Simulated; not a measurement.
# Ir12Zr4, PBE: a self-consistent calculation at fixed positions

Program: an electronic-structure code (development build), plane waves with its own PAW datasets. The cell is a slab in vacuum. It was generated, and needn't be a real material.

## Input

Lengths are in Å, energies in eV and positions fractional. Keys for the starting density, mixing and convergence are left out.

```yaml
crystal:
  lattice:
    - [5.461058, 0.0, 0.0]
    - [-0.055397, -4.510011, 0.0]
    - [0.0, 0.0, 21.291982]
  atoms:
    - { symbol: Ir, position: [0.347542, 0.259493, 0.137759] }
    - { symbol: Ir, position: [0.831632, 0.255327, 0.367169] }
    - { symbol: Ir, position: [0.610616, 0.758847, 0.094754] }
    - { symbol: Ir, position: [0.089127, 0.733377, 0.327151] }
    - { symbol: Ir, position: [0.854004, 0.240719, 0.135984] }
    - { symbol: Ir, position: [0.335463, 0.243756, 0.365546] }
    - { symbol: Ir, position: [0.869165, 0.734188, 0.213549] }
    - { symbol: Ir, position: [0.302507, 0.739431, 0.451838] }
    - { symbol: Ir, position: [0.130417, 0.244215, 0.021631] }
    - { symbol: Ir, position: [0.597109, 0.239044, 0.254213] }
    - { symbol: Ir, position: [0.338447, 0.738226, 0.212374] }
    - { symbol: Ir, position: [0.823163, 0.749882, 0.450171] }
    - { symbol: Zr, position: [0.623053, 0.253832, 0.021861] }
    - { symbol: Zr, position: [0.100573, 0.229397, 0.255454] }
    - { symbol: Zr, position: [0.113008, 0.731288, 0.096548] }
    - { symbol: Zr, position: [0.583248, 0.743095, 0.327324] }
kpoints:
  mp_grid: { grid: [4, 4, 1], shift: [0.5, 0.5, 0.0] }
magnetization:
  spin_polarized: false
scf:
  occupations: { method: fermi_dirac }
  lower_state_search: "off"
hamiltonian:
  pseudopotentials: { kind: paw }
  xc: pbe
basis:
  ecutwfc: 420
```

## Result

- Free energy: -159958.2914 eV per cell, -9997.3932 eV per atom (its zero depends on the PAW datasets)
- Energy extrapolated to zero smearing: -159958.0332 eV per cell
- Valence electrons: 252
- k-points at the start of the run: 8
- Spin: not polarised

Electrons near each atom are the smooth valence density's integral over a sphere (radii in Å: Ir 1.40, Zr 1.40). The spheres may overlap, only waves up to 11 Å⁻¹ are summed, and the values aren't ionic charges.

| Atom | Electrons |
|---|---|
| Ir 1 | 16.17 |
| Ir 2 | 16.00 |
| Ir 3 | 16.09 |
| Ir 4 | 16.17 |
| Ir 5 | 16.14 |
| Ir 6 | 16.03 |
| Ir 7 | 16.19 |
| Ir 8 | 15.60 |
| Ir 9 | 15.98 |
| Ir 10 | 16.15 |
| Ir 11 | 16.21 |
| Ir 12 | 15.63 |
| Zr 13 | 10.10 |
| Zr 14 | 10.57 |
| Zr 15 | 10.38 |
| Zr 16 | 10.44 |

Long-wave Fourier components of the smooth valence density, as its integral over the cell times exp(-iG·r), in electrons:

| h k l | d, Å | Re | Im |
|---|---|---|---|
| 0 0 1 | 21.292 | 12.9 | -167 |
| 0 0 2 | 10.646 | -17.4 | -4.45 |
| 0 0 3 | 7.097 | 6.32 | -42.0 |
| 1 0 0 | 5.461 | 3.25 | -3.87 |
| 0 0 4 | 5.323 | -10.9 | -1.32 |
| 1 0 1 | 5.290 | -3.19 | -0.67 |
| 1 0 -1 | 5.290 | -1.69 | 0.12 |
| 1 0 2 | 4.859 | 5.76 | 2.88 |
| 1 0 -2 | 4.859 | -0.02 | -7.64 |
| 0 1 0 | 4.510 | -2.86 | -0.09 |
| 0 1 1 | 4.412 | 1.72 | -29.0 |
| 0 1 -1 | 4.412 | 0.41 | -33.2 |
| 1 0 3 | 4.328 | 5.08 | -5.31 |
| 1 0 -3 | 4.328 | 3.81 | -3.43 |

This state isn't known to be the ground state.
